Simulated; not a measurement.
# Se4Ga2Zn, PBE with spin-orbit coupling: a self-consistent calculation at fixed positions

Program: an electronic-structure code (development build), plane waves with its own PAW datasets. The cell is a known structure type with other elements put in, then strained and with its atoms displaced. It was generated, and needn't be a real material.

## Input

Lengths are in Å, energies in eV and positions fractional. Keys for the starting density, mixing and convergence are left out.

```yaml
crystal:
  lattice:
    - [-0.043897, 5.70576, 0.020451]
    - [5.69149, -0.043897, -0.003671]
    - [2.827467, 2.810483, -5.702609]
  atoms:
    - { symbol: Se, position: [0.310777, 0.394302, 0.749] }
    - { symbol: Se, position: [0.601795, 0.050687, 0.254216] }
    - { symbol: Se, position: [0.896594, 0.892984, 0.738795] }
    - { symbol: Se, position: [0.195034, 0.716973, 0.207331] }
    - { symbol: Ga, position: [0.774717, 0.239834, 0.511262] }
    - { symbol: Zn, position: [0.012413, 0.998807, 0.989676] }
    - { symbol: Ga, position: [0.502909, 0.538214, 0.006734] }
kpoints:
  mp_grid: { grid: [4, 4, 3], shift: [0.5, 0.5, 0.0] }
magnetization:
  noncollinear: true
  spin_orbit: true
scf:
  occupations: { method: fermi_dirac }
hamiltonian:
  pseudopotentials: { kind: paw_fr }
  xc: pbe
basis:
  ecutwfc: 420
```

## Result

- Free energy: -32764.4485 eV per cell, -4680.6355 eV per atom (its zero depends on the PAW datasets)
- Energy extrapolated to zero smearing: -32764.4437 eV per cell
- Valence electrons: 102
- k-points at the start of the run: 24
- Spin: spinor wavefunctions, with every site's spin moment under 0.01 μB

Electrons near each atom are the smooth valence density's integral over a sphere (radii in Å: Se 1.40, Ga 1.40, Zn 1.40). The spheres may overlap, only waves up to 11 Å⁻¹ are summed, and the values aren't ionic charges.

| Atom | Electrons |
|---|---|
| Se 1 | 14.92 |
| Se 2 | 14.82 |
| Se 3 | 15.15 |
| Se 4 | 15.06 |
| Ga 5 | 11.72 |
| Zn 6 | 11.63 |
| Ga 7 | 11.89 |

Long-wave Fourier components of the smooth valence density, as its integral over the cell times exp(-iG·r), in electrons:

| h k l | d, Å | Re | Im |
|---|---|---|---|
| 0 0 1 | 5.711 | 12.9 | 1.52 |
| 1 0 0 | 5.119 | 0.34 | 1.08 |
| 0 1 1 | 5.096 | 6.58 | 7.50 |
| 0 1 0 | 5.091 | 10.4 | 0.88 |
| 1 0 1 | 5.089 | -2.16 | -2.06 |
| 1 -1 0 | 4.061 | 8.58 | 12.1 |
| 1 1 1 | 3.998 | 4.41 | -4.43 |
| 1 -1 -1 | 3.319 | 27.1 | -44.4 |
| 1 -1 1 | 3.300 | 20.2 | 41.8 |
| 1 1 0 | 3.282 | 30.2 | 33.9 |
| 1 1 2 | 3.269 | 29.7 | -47.1 |
| 1 0 -1 | 3.177 | -0.95 | -24.1 |
| 0 1 2 | 3.166 | -2.67 | -10.3 |
| 0 1 -1 | 3.163 | -10.1 | 21.4 |

This state isn't known to be the ground state.
